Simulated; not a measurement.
# CaSb2As6, HSE06: a self-consistent calculation at fixed positions

Program: an electronic-structure code (development build), plane waves with its own PAW datasets. The cell is a known structure type with other elements put in, then strained and with its atoms displaced. It was generated, and needn't be a real material.

## Input

Lengths are in Å, energies in eV and positions fractional. Keys for the starting density, mixing and convergence are left out.

```yaml
crystal:
  lattice:
    - [6.291577, 0.03093, -0.02276]
    - [-3.119003, 5.320566, 0.040953]
    - [-0.021811, 0.032725, 5.990712]
  atoms:
    - { symbol: Ca, position: [0.002072, 0.987549, 0.993447] }
    - { symbol: Sb, position: [0.324665, 0.677466, 0.511086] }
    - { symbol: Sb, position: [0.655837, 0.33398, 0.501286] }
    - { symbol: As, position: [0.387215, 0.994775, 0.307576] }
    - { symbol: As, position: [0.990183, 0.362751, 0.282426] }
    - { symbol: As, position: [0.593785, 0.617725, 0.292935] }
    - { symbol: As, position: [0.012233, 0.626779, 0.703122] }
    - { symbol: As, position: [0.60898, 0.984695, 0.692683] }
    - { symbol: As, position: [0.386835, 0.386598, 0.712002] }
kpoints:
  mp_grid: { grid: [2, 2, 2], shift: [0, 0, 0] }
magnetization:
  spin_polarized: false
scf:
  occupations: { method: cold, width: 0.0692 }
hamiltonian:
  pseudopotentials: { kind: paw }
  xc: hse06
basis:
  ecutwfc: 420
```

## Result

The hybrid ran on the mesh above. Its free energy and density were then corrected to a 4×4×3 mesh, by adding the change that a PBE run showed between the two meshes.

- Free energy: -43921.0594 eV per cell, -4880.1177 eV per atom (its zero depends on the PAW datasets)
- Valence electrons: 130
- k-points at the start of the run: 8
- Spin: not polarised

Electrons near each atom are the smooth valence density's integral over a sphere (radii in Å: Ca 1.40, Sb 1.40, As 1.40). The spheres may overlap, only waves up to 11 Å⁻¹ are summed, and the values aren't ionic charges.

| Atom | Electrons |
|---|---|
| Ca 1 | 8.42 |
| Sb 2 | 14.60 |
| Sb 3 | 14.20 |
| As 4 | 14.70 |
| As 5 | 14.22 |
| As 6 | 14.39 |
| As 7 | 14.58 |
| As 8 | 14.66 |
| As 9 | 14.47 |

Long-wave Fourier components of the smooth valence density, as its integral over the cell times exp(-iG·r), in electrons:

| h k l | d, Å | Re | Im |
|---|---|---|---|
| 0 0 1 | 5.990 | -39.9 | 1.18 |
| 1 0 0 | 5.443 | -19.2 | -2.60 |
| 1 -1 0 | 5.396 | -17.2 | 1.75 |
| 0 1 0 | 5.336 | -14.7 | 2.40 |
| 1 -1 -1 | 4.033 | 20.2 | -0.08 |
| 1 0 -1 | 4.030 | 21.1 | 0.62 |
| 1 0 1 | 4.027 | 24.8 | 1.06 |
| 0 1 1 | 4.006 | 13.9 | -2.10 |
| 1 -1 1 | 3.986 | 24.7 | 0.60 |
| 0 1 -1 | 3.963 | 19.8 | -0.49 |
| 2 -1 0 | 3.146 | -6.41 | 0.56 |
| 1 1 0 | 3.110 | -1.13 | -0.49 |
| 1 -2 0 | 3.083 | -5.83 | 2.04 |
| 0 0 2 | 2.995 | -26.9 | -1.98 |

This state isn't known to be the ground state.
